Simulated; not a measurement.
# Sc3Ag3Sn3, a composed functional: a self-consistent calculation at fixed positions

Program: an electronic-structure code (development build), plane waves with its own PAW datasets. The cell is disordered. It was generated, and needn't be a real material.

## Input

Lengths are in Å, energies in eV and positions fractional. Keys for the starting density, mixing and convergence are left out.

```yaml
crystal:
  lattice:
    - [6.237951, 0.539164, 1.082958]
    - [0.354618, 5.737098, 0.563629]
    - [0.572158, 1.177102, 6.07963]
  atoms:
    - { symbol: Sc, position: [0.65792, 0.810558, 0.864623] }
    - { symbol: Sc, position: [0.493794, 0.290664, 0.014525] }
    - { symbol: Sc, position: [0.726648, 0.448197, 0.323684] }
    - { symbol: Ag, position: [0.482467, 0.880199, 0.45445] }
    - { symbol: Ag, position: [0.125964, 0.626004, 0.749186] }
    - { symbol: Ag, position: [0.203506, 0.297359, 0.479575] }
    - { symbol: Sn, position: [0.012501, 0.155375, 0.948711] }
    - { symbol: Sn, position: [0.961918, 0.974745, 0.416141] }
    - { symbol: Sn, position: [0.211147, 0.712837, 0.125811] }
kpoints:
  mp_grid: { grid: [3, 3, 3], shift: [0.0, 0.0, 0.5] }
magnetization:
  spin_polarized: false
scf:
  occupations: { method: fermi_dirac }
  lower_state_search: "off"
hamiltonian:
  pseudopotentials: { kind: paw }
  xc: { exchange: { b88: 0.53, rpbe: 0.47 }, correlation: pbesol }
basis:
  ecutwfc: 420
```

## Result

- Free energy: -47414.9080 eV per cell, -5268.3231 eV per atom (its zero depends on the PAW datasets)
- Energy extrapolated to zero smearing: -47414.7765 eV per cell
- Valence electrons: 132
- k-points at the start of the run: 14
- Spin: not polarised

Electrons near each atom are the smooth valence density's integral over a sphere (radii in Å: Sc 1.40, Ag 1.40, Sn 1.40). The spheres may overlap, only waves up to 11 Å⁻¹ are summed, and the values aren't ionic charges.

| Atom | Electrons |
|---|---|
| Sc 1 | 9.50 |
| Sc 2 | 9.46 |
| Sc 3 | 9.40 |
| Ag 4 | 18.07 |
| Ag 5 | 18.18 |
| Ag 6 | 18.18 |
| Sn 7 | 12.38 |
| Sn 8 | 12.48 |
| Sn 9 | 12.49 |

Long-wave Fourier components of the smooth valence density, as the integral over the cell of the density times exp(-iG·r), in electrons:

| h k l | d, Å | Re | Im |
|---|---|---|---|
| 1 0 0 | 6.088 | 10.7 | -23.4 |
| 0 0 1 | 5.780 | -12.6 | -2.80 |
| 0 1 0 | 5.507 | 3.38 | 7.63 |
| 1 0 1 | 4.806 | 7.76 | 16.8 |
| 0 1 1 | 4.628 | -16.2 | -5.58 |
| 1 1 0 | 4.279 | -3.55 | 2.62 |
| 1 1 1 | 4.275 | 8.09 | -1.98 |
| 1 -1 0 | 3.914 | -2.93 | 17.1 |
| 1 0 -1 | 3.765 | -2.00 | -2.44 |
| 0 1 -1 | 3.555 | -0.24 | 5.86 |
| 1 -1 -1 | 3.286 | 5.11 | -4.76 |
| 1 -1 1 | 3.197 | -13.2 | -13.4 |
| 2 0 0 | 3.044 | 7.55 | -25.4 |
| 2 0 1 | 3.007 | 16.9 | -0.77 |

This state isn't known to be the ground state.
